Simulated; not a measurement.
# O6B2Sc2, r2SCAN: a self-consistent calculation at fixed positions

Program: an electronic-structure code (development build), plane waves with its own PAW datasets. The cell is strained, with displaced atoms. It was generated, and needn't be a real material.

## Input

Lengths are in Å, energies in eV and positions fractional. Keys for the starting density, mixing and convergence are left out.

```yaml
crystal:
  lattice:
    - [4.836705, -0.057458, -0.028068]
    - [-2.468113, 4.291025, -0.043137]
    - [-2.465013, 1.378761, 5.078208]
  atoms:
    - { symbol: O, position: [0.953659, 0.712181, 0.757593] }
    - { symbol: O, position: [0.251025, 0.439324, 0.772346] }
    - { symbol: O, position: [0.534565, 0.030763, 0.774764] }
    - { symbol: O, position: [0.009956, 0.233187, 0.254466] }
    - { symbol: O, position: [0.719117, 0.555645, 0.225405] }
    - { symbol: O, position: [0.439407, 0.974514, 0.240595] }
    - { symbol: B, position: [0.271015, 0.717651, 0.768757] }
    - { symbol: B, position: [0.761863, 0.245345, 0.237972] }
    - { symbol: Sc, position: [0.005912, 0.022083, 0.008267] }
    - { symbol: Sc, position: [0.487557, 0.481252, 0.504646] }
kpoints:
  mp_grid: { grid: [5, 4, 4], shift: [0.5, 0.5, 0.0] }
magnetization:
  spin_polarized: false
scf:
  occupations: { method: fermi_dirac }
  lower_state_search: "off"
hamiltonian:
  pseudopotentials: { kind: paw }
  xc: r2scan
basis:
  ecutwfc: 500
```

## Result

- Free energy: -8020.5531 eV per cell, -802.0553 eV per atom (its zero depends on the PAW datasets)
- Energy extrapolated to zero smearing: -8020.5531 eV per cell
- Valence electrons: 64
- k-points at the start of the run: 40
- Spin: not polarised

Electrons near each atom are the smooth valence density's integral over a sphere (radii in Å: O 0.95, B 1.15, Sc 1.40). The spheres may overlap, only waves up to 11 Å⁻¹ are summed, and the values aren't ionic charges.

| Atom | Electrons |
|---|---|
| O 1 | 5.82 |
| O 2 | 6.00 |
| O 3 | 5.89 |
| O 4 | 6.13 |
| O 5 | 5.76 |
| O 6 | 5.87 |
| B 7 | 4.93 |
| B 8 | 5.23 |
| Sc 9 | 9.92 |
| Sc 10 | 9.59 |

Long-wave Fourier components of the smooth valence density, as the integral over the cell of the density times exp(-iG·r), in electrons:

| h k l | d, Å | Re | Im |
|---|---|---|---|
| 0 0 1 | 5.082 | 3.35 | -0.25 |
| 0 1 0 | 4.133 | -0.42 | -2.38 |
| 1 -1 -1 | 4.090 | -0.31 | 2.18 |
| 1 0 0 | 3.992 | -0.82 | -0.52 |
| 1 -1 0 | 3.716 | 7.15 | 0.30 |
| 1 0 -1 | 3.691 | 5.09 | 0.72 |
| 0 1 1 | 3.676 | 6.30 | -2.51 |
| 0 1 -1 | 2.880 | 17.7 | 2.45 |
| 1 -1 -2 | 2.833 | 19.7 | 2.47 |
| 1 0 1 | 2.778 | 17.0 | 0.08 |
| 0 0 2 | 2.541 | -14.6 | 0.45 |
| 1 0 -2 | 2.488 | -1.60 | -0.50 |
| 1 -1 1 | 2.481 | -0.68 | -0.64 |
| 1 -2 -1 | 2.475 | 3.93 | -0.14 |

This state isn't known to be the ground state.
